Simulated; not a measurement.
# Tl2Ni4O4, PBE +U: a self-consistent calculation at fixed positions

Program: an electronic-structure code (development build), plane waves with its own PAW datasets. The cell is a known structure type with other elements put in, then strained and with its atoms displaced. It was generated, and needn't be a real material.

## Input

Lengths are in Å, energies in eV and positions fractional. Keys for the starting density, mixing and convergence are left out.

```yaml
crystal:
  lattice:
    - [0.003328, 5.803163, -4.2e-05]
    - [5.295743, 0.003039, 2.7e-05]
    - [2.649514, 2.903132, -4.295308]
  atoms:
    - { symbol: Tl, position: [0.407102, 0.128356, 0.72919] }
    - { symbol: Tl, position: [0.631519, 0.91254, 0.197941] }
    - { symbol: Ni, position: [0.515707, 0.56613, 0.000981] }
    - { symbol: Ni, position: [0.969414, 0.499647, 0.010456] }
    - { symbol: O, position: [0.83309, 0.284588, 0.397378] }
    - { symbol: O, position: [0.251532, 0.312148, 0.429262] }
    - { symbol: O, position: [0.151052, 0.730432, 0.603086] }
    - { symbol: O, position: [0.755353, 0.723988, 0.595244] }
    - { symbol: Ni, position: [0.980834, 0.965634, 0.550744] }
    - { symbol: Ni, position: [0.946751, 0.419331, 0.512769] }
kpoints:
  mp_grid: { grid: [4, 4, 4], shift: [0.5, 0.5, 0.5] }
magnetization:
  spin_polarized: true
scf:
  occupations: { method: fermi_dirac }
hamiltonian:
  pseudopotentials: { kind: paw }
  xc: pbe
  hubbard:
    projectors: all-electron-ortho-atomic
    sites: [{ species: Ni, l: d, u: 2.19, j: 0.47 }]
basis:
  ecutwfc: 420
```

## Result

- Free energy: -48504.2689 eV per cell, -4850.4269 eV per atom (its zero depends on the PAW datasets)
- Energy extrapolated to zero smearing: -48504.1804 eV per cell
- Valence electrons: 122
- k-points at the start of the run: 32
- Spin: collinear
- Total spin moment of the cell: about 1.2 μB

Electrons near each atom are the smooth valence density's integral over a sphere (radii in Å: Tl 1.40, Ni 1.38, O 0.95). The spheres may overlap, only waves up to 11 Å⁻¹ are summed, and the values aren't ionic charges. The spin moments are the program's own, from other spheres that don't overlap.

| Atom | Electrons | Spin moment, μB |
|---|---|---|
| Tl 1 | 11.43 | 0.00 |
| Tl 2 | 11.27 | 0.01 |
| Ni 3 | 18.17 | 0.52 |
| Ni 4 | 18.60 | 0.37 |
| O 5 | 6.17 | 0.04 |
| O 6 | 5.76 | 0.00 |
| O 7 | 5.87 | 0.03 |
| O 8 | 5.82 | 0.06 |
| Ni 9 | 19.73 | 0.10 |
| Ni 10 | 19.57 | -0.07 |

Long-wave Fourier components of the smooth valence density, as its integral over the cell times exp(-iG·r), in electrons:

| h k l | d, Å | Re | Im |
|---|---|---|---|
| 1 0 1 | 4.809 | -24.4 | 4.65 |
| 1 0 0 | 4.809 | 21.6 | 13.8 |
| 0 1 0 | 4.508 | -18.3 | 0.65 |
| 0 1 1 | 4.508 | -25.3 | 17.5 |
| 0 0 1 | 4.295 | -14.3 | 6.12 |
| 1 1 1 | 3.914 | -7.71 | -1.42 |
| 1 -1 0 | 3.909 | -3.16 | 2.98 |
| 2 0 1 | 2.902 | 3.41 | -4.89 |
| 1 1 2 | 2.893 | 14.7 | -15.5 |
| 1 1 0 | 2.893 | -12.5 | -10.3 |
| 1 -1 1 | 2.891 | 14.8 | 8.06 |
| 1 -1 -1 | 2.891 | -16.8 | -1.45 |
| 0 2 1 | 2.648 | 28.3 | -25.4 |
| 1 0 2 | 2.568 | 34.2 | 0.01 |

This state isn't known to be the ground state.
